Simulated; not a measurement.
# Tb3Ge4Cu4, a composed functional: a self-consistent calculation at fixed positions

Program: an electronic-structure code (development build), plane waves with its own PAW datasets. The cell is strained, with displaced atoms. It was generated, and needn't be a real material.

## Input

Lengths are in Å, energies in eV and positions fractional. Keys for the starting density, mixing and convergence are left out.

```yaml
crystal:
  lattice:
    - [-0.022024, 0.122433, 4.238396]
    - [-0.010653, -6.69045, -0.193526]
    - [7.126527, 3.295193, -2.058984]
  atoms:
    - { symbol: Tb, position: [0.112625, 0.120384, 0.257001] }
    - { symbol: Tb, position: [0.846981, 0.855604, 0.733559] }
    - { symbol: Tb, position: [2.6e-05, 0.507705, 0.99511] }
    - { symbol: Ge, position: [0.236584, 0.72654, 0.435004] }
    - { symbol: Ge, position: [0.779057, 0.276619, 0.552488] }
    - { symbol: Cu, position: [0.315181, 0.157199, 0.668566] }
    - { symbol: Cu, position: [0.666018, 0.859235, 0.339993] }
    - { symbol: Cu, position: [0.317448, 0.509449, 0.659625] }
    - { symbol: Cu, position: [0.659209, 0.484536, 0.331889] }
    - { symbol: Ge, position: [0.495611, 0.807048, 0.996925] }
    - { symbol: Ge, position: [0.492775, 0.203978, 0.006479] }
kpoints:
  mp_grid: { grid: [5, 3, 3], shift: [0.5, 0.0, 0.0] }
magnetization:
  spin_polarized: false
scf:
  occupations: { method: gaussian, width: 0.0898 }
  lower_state_search: "off"
hamiltonian:
  pseudopotentials: { kind: paw }
  xc: { exchange: slater, correlation: lyp }
basis:
  ecutwfc: 420
```

## Result

- Free energy: -71758.4989 eV per cell, -6523.4999 eV per atom (its zero depends on the PAW datasets)
- Energy extrapolated to zero smearing: -71758.1584 eV per cell
- Valence electrons: 189
- k-points at the start of the run: 23
- Spin: not polarised

Electrons near each atom are the smooth valence density's integral over a sphere (radii in Å: Tb 1.40, Ge 1.40, Cu 1.40). The spheres may overlap, only waves up to 11 Å⁻¹ are summed, and the values aren't ionic charges.

| Atom | Electrons |
|---|---|
| Tb 1 | 16.91 |
| Tb 2 | 16.90 |
| Tb 3 | 16.86 |
| Ge 4 | 13.11 |
| Ge 5 | 13.15 |
| Cu 6 | 18.65 |
| Cu 7 | 18.70 |
| Cu 8 | 18.68 |
| Cu 9 | 18.65 |
| Ge 10 | 13.14 |
| Ge 11 | 13.09 |

Long-wave Fourier components of the smooth valence density, as its integral over the cell times exp(-iG·r), in electrons:

| h k l | d, Å | Re | Im |
|---|---|---|---|
| 0 0 1 | 7.110 | -20.7 | -0.78 |
| 0 1 -1 | 6.056 | -4.99 | 3.10 |
| 0 1 0 | 6.039 | -4.55 | 0.48 |
| 1 0 -1 | 4.069 | -17.6 | -2.32 |
| 1 0 0 | 4.045 | -16.7 | -0.58 |
| 0 1 -2 | 3.873 | 11.8 | -0.41 |
| 0 1 1 | 3.859 | 8.87 | -2.31 |
| 1 -1 0 | 3.673 | 12.1 | 3.39 |
| 0 0 2 | 3.555 | -5.34 | 0.05 |
| 1 1 -1 | 3.486 | 9.12 | 8.73 |
| 0 2 -1 | 3.341 | 1.99 | 2.52 |
| 1 -1 -1 | 3.273 | -13.6 | -5.86 |
| 1 -1 1 | 3.254 | -15.7 | -2.61 |
| 1 0 -2 | 3.174 | 21.8 | 2.24 |

This state isn't known to be the ground state.
